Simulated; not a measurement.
# Cu3N, HSE06: a self-consistent calculation at fixed positions

Program: an electronic-structure code (development build), plane waves with its own PAW datasets. The cell matches entry 1010167 of the Crystallography Open Database, at 1.002 times its volume per atom.

## Input

Lengths are in Å, energies in eV and positions fractional. Keys for the starting density, mixing and convergence are left out.

```yaml
crystal:
  lattice:
    - [3.80910574, 0.0, 0.0]
    - [0.0, 3.80910574, 0.0]
    - [0.0, 0.0, 3.80910574]
  atoms:
    - { symbol: Cu, position: [0.5, 0.0, 0.0], spin: 1.0 }
    - { symbol: Cu, position: [0.0, 0.5, 0.0], spin: 1.0 }
    - { symbol: Cu, position: [0.0, 0.0, 0.5], spin: 1.0 }
    - { symbol: "N", position: [0.0, 0.0, 0.0] }
kpoints:
  mp_grid: { grid: [3, 3, 3], shift: [0, 0, 0] }
magnetization:
  spin_polarized: true
scf:
  occupations: { method: fermi_dirac, width: 0.1333 }
hamiltonian:
  pseudopotentials: { kind: paw }
  xc: hse06
basis:
  ecutwfc: 420
```

## Result

The hybrid ran on the mesh above. Its free energy and density were then corrected to a 5×5×5 mesh, by adding the change that a PBE run showed between the two meshes.

- Free energy: -20255.5667 eV per cell, -5063.8917 eV per atom (its zero depends on the PAW datasets)
- Valence electrons: 62
- k-points at the start of the run: 4
- Spin: collinear, with every site's spin moment under 0.01 μB

Electrons near each atom are the smooth valence density's integral over a sphere (radii in Å: Cu 1.40, N 1.02). The spheres may overlap, only waves up to 11 Å⁻¹ are summed, and the values aren't ionic charges.

| Atom | Electrons |
|---|---|
| Cu 1 | 19.11 |
| Cu 2 | 19.11 |
| Cu 3 | 19.11 |
| N 4 | 5.13 |

Long-wave Fourier components of the smooth valence density, as its integral over the cell times exp(-iG·r), in electrons:

| h k l | d, Å | Re | Im |
|---|---|---|---|
| 0 0 1 | 3.809 | 19.9 | 0.00 |
| 0 1 0 | 3.809 | 19.9 | 0.00 |
| 1 0 0 | 3.809 | 19.9 | 0.00 |
| 0 1 1 | 2.693 | -10.8 | 0.00 |
| 0 1 -1 | 2.693 | -10.8 | 0.00 |
| 1 0 1 | 2.693 | -10.8 | 0.00 |
| 1 0 -1 | 2.693 | -10.8 | 0.00 |
| 1 1 0 | 2.693 | -10.8 | 0.00 |
| 1 -1 0 | 2.693 | -10.8 | 0.00 |
| 1 1 1 | 2.199 | -34.4 | 0.00 |
| 1 1 -1 | 2.199 | -34.4 | 0.00 |
| 1 -1 1 | 2.199 | -34.4 | 0.00 |
| 1 -1 -1 | 2.199 | -34.4 | 0.00 |
| 0 0 2 | 1.905 | 34.9 | 0.00 |

This state isn't known to be the ground state.
